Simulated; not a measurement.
# Cl2Sb2Al2O7, a composed functional: a self-consistent calculation at fixed positions

Program: an electronic-structure code (development build), plane waves with its own PAW datasets. The cell is a known structure type with other elements put in, at an estimated volume. It was generated, and needn't be a real material.

## Input

Lengths are in Å, energies in eV and positions fractional. Keys for the starting density, mixing and convergence are left out.

```yaml
crystal:
  lattice:
    - [5.444134, 0.0, 0.0]
    - [-2.722067, 4.71476, 0.0]
    - [0.0, 0.0, 7.775954]
  atoms:
    - { symbol: Cl, position: [0.33333, 0.66667, 0.58969] }
    - { symbol: Cl, position: [0.66667, 0.33333, 0.41031] }
    - { symbol: Sb, position: [0.33333, 0.66667, 0.15516] }
    - { symbol: Sb, position: [0.66667, 0.33333, 0.84484] }
    - { symbol: Al, position: [0.0, 0.0, 0.21158] }
    - { symbol: Al, position: [0.0, 0.0, 0.78842] }
    - { symbol: O, position: [0.16874, 0.83126, 0.2895] }
    - { symbol: O, position: [0.16874, 0.33748, 0.2895] }
    - { symbol: O, position: [0.66252, 0.83126, 0.2895] }
    - { symbol: O, position: [0.83126, 0.16874, 0.7105] }
    - { symbol: O, position: [0.33748, 0.16874, 0.7105] }
    - { symbol: O, position: [0.83126, 0.66252, 0.7105] }
    - { symbol: O, position: [0.0, 0.0, 0.0] }
kpoints:
  mp_grid: { grid: [4, 4, 3], shift: [0.0, 0.0, 0.0] }
magnetization:
  spin_polarized: false
scf:
  occupations: { method: fermi_dirac, width: 0.118 }
  lower_state_search: "off"
hamiltonian:
  pseudopotentials: { kind: paw }
  xc: { exchange: { pbe: 0.68, rpbe: 0.32 }, correlation: pbe }
basis:
  ecutwfc: 420
```

## Result

- Free energy: -20185.1882 eV per cell, -1552.7068 eV per atom (its zero depends on the PAW datasets)
- Energy extrapolated to zero smearing: -20184.8512 eV per cell
- Valence electrons: 92
- k-points at the start of the run: 9
- Spin: not polarised

Electrons near each atom are the smooth valence density's integral over a sphere (radii in Å: Cl 1.28, Sb 1.40, Al 1.40, O 0.95). The spheres may overlap, only waves up to 11 Å⁻¹ are summed, and the values aren't ionic charges.

| Atom | Electrons |
|---|---|
| Cl 1 | 5.86 |
| Cl 2 | 5.86 |
| Sb 3 | 13.92 |
| Sb 4 | 13.92 |
| Al 5 | 5.45 |
| Al 6 | 5.45 |
| O 7 | 5.80 |
| O 8 | 5.80 |
| O 9 | 5.80 |
| O 10 | 5.80 |
| O 11 | 5.80 |
| O 12 | 5.80 |
| O 13 | 5.92 |

Long-wave Fourier components of the smooth valence density, as its integral over the cell times exp(-iG·r), in electrons:

| h k l | d, Å | Re | Im |
|---|---|---|---|
| 0 0 1 | 7.776 | 2.72 | 0.00 |
| 0 1 0 | 4.715 | -3.52 | 0.00 |
| 1 0 0 | 4.715 | -3.52 | 0.00 |
| 1 -1 0 | 4.715 | -3.52 | 0.00 |
| 0 1 1 | 4.032 | 22.5 | 0.00 |
| 0 1 -1 | 4.032 | -17.1 | 0.00 |
| 1 0 1 | 4.032 | -17.1 | 0.00 |
| 1 0 -1 | 4.032 | 22.5 | 0.00 |
| 1 -1 1 | 4.032 | 22.5 | 0.00 |
| 1 -1 -1 | 4.032 | -17.1 | 0.00 |
| 0 0 2 | 3.888 | -27.2 | 0.00 |
| 0 1 2 | 3.000 | 17.6 | 0.00 |
| 0 1 -2 | 3.000 | -13.9 | 0.00 |
| 1 0 2 | 3.000 | -13.9 | 0.00 |

This state isn't known to be the ground state.
